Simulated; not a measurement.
# Se2Co, B3LYP5: a self-consistent calculation at fixed positions

Program: an electronic-structure code (development build), plane waves with its own PAW datasets. The cell is a known structure type with other elements put in, at an estimated volume. It was generated, and needn't be a real material.

## Input

Lengths are in Å, energies in eV and positions fractional. Keys for the starting density, mixing and convergence are left out.

```yaml
crystal:
  lattice:
    - [3.443699, 0.0, 0.0]
    - [1.72185, -3.019296, 0.0]
    - [0.0, 0.0, -15.404341]
  atoms:
    - { symbol: Se, position: [0.267, 0.466, 0.3952] }
    - { symbol: Se, position: [0.267, 0.466, 0.6048] }
    - { symbol: Co, position: [0.932, 0.136, 0.5], spin: 3.0 }
kpoints:
  mp_grid: { grid: [6, 6, 2], shift: [0, 0, 0] }
magnetization:
  spin_polarized: true
scf:
  occupations: { method: fermi_dirac, width: 0.0891 }
hamiltonian:
  pseudopotentials: { kind: paw }
  xc: b3lyp5
basis:
  ecutwfc: 420
```

## Result

- Free energy: -16079.7827 eV per cell, -5359.9276 eV per atom (its zero depends on the PAW datasets)
- Energy extrapolated to zero smearing: -16079.7754 eV per cell
- Valence electrons: 49
- k-points at the start of the run: 26
- Spin: collinear
- Total spin moment of the cell: about 1.3 μB

Electrons near each atom are the smooth valence density's integral over a sphere (radii in Å: Se 1.40, Co 1.39). The spheres may overlap, only waves up to 11 Å⁻¹ are summed, and the values aren't ionic charges. The spin moments are the program's own, from other spheres that don't overlap.

| Atom | Electrons | Spin moment, μB |
|---|---|---|
| Se 1 | 14.86 | -0.29 |
| Se 2 | 14.86 | -0.29 |
| Co 3 | 16.34 | 2.10 |

Long-wave Fourier components of the smooth valence density, as the integral over the cell of the density times exp(-iG·r), in electrons:

| h k l | d, Å | Re | Im |
|---|---|---|---|
| 0 0 1 | 15.404 | -41.6 | 0.00 |
| 0 0 2 | 7.702 | 23.5 | 0.00 |
| 0 0 3 | 5.135 | -4.22 | 0.00 |
| 0 0 4 | 3.851 | -7.81 | 0.00 |
| 0 0 5 | 3.081 | 9.22 | 0.00 |
| 0 1 0 | 3.019 | -13.0 | -14.1 |
| 1 0 0 | 2.991 | 9.08 | -16.3 |
| 1 1 0 | 2.991 | 9.08 | 16.3 |
| 0 1 1 | 2.963 | 8.48 | 13.0 |
| 0 1 -1 | 2.963 | 8.48 | 13.0 |
| 1 0 1 | 2.937 | -9.48 | 11.7 |
| 1 0 -1 | 2.937 | -9.48 | 11.7 |
| 1 1 1 | 2.937 | -9.48 | -11.7 |
| 1 1 -1 | 2.937 | -9.48 | -11.7 |

This state isn't known to be the ground state.
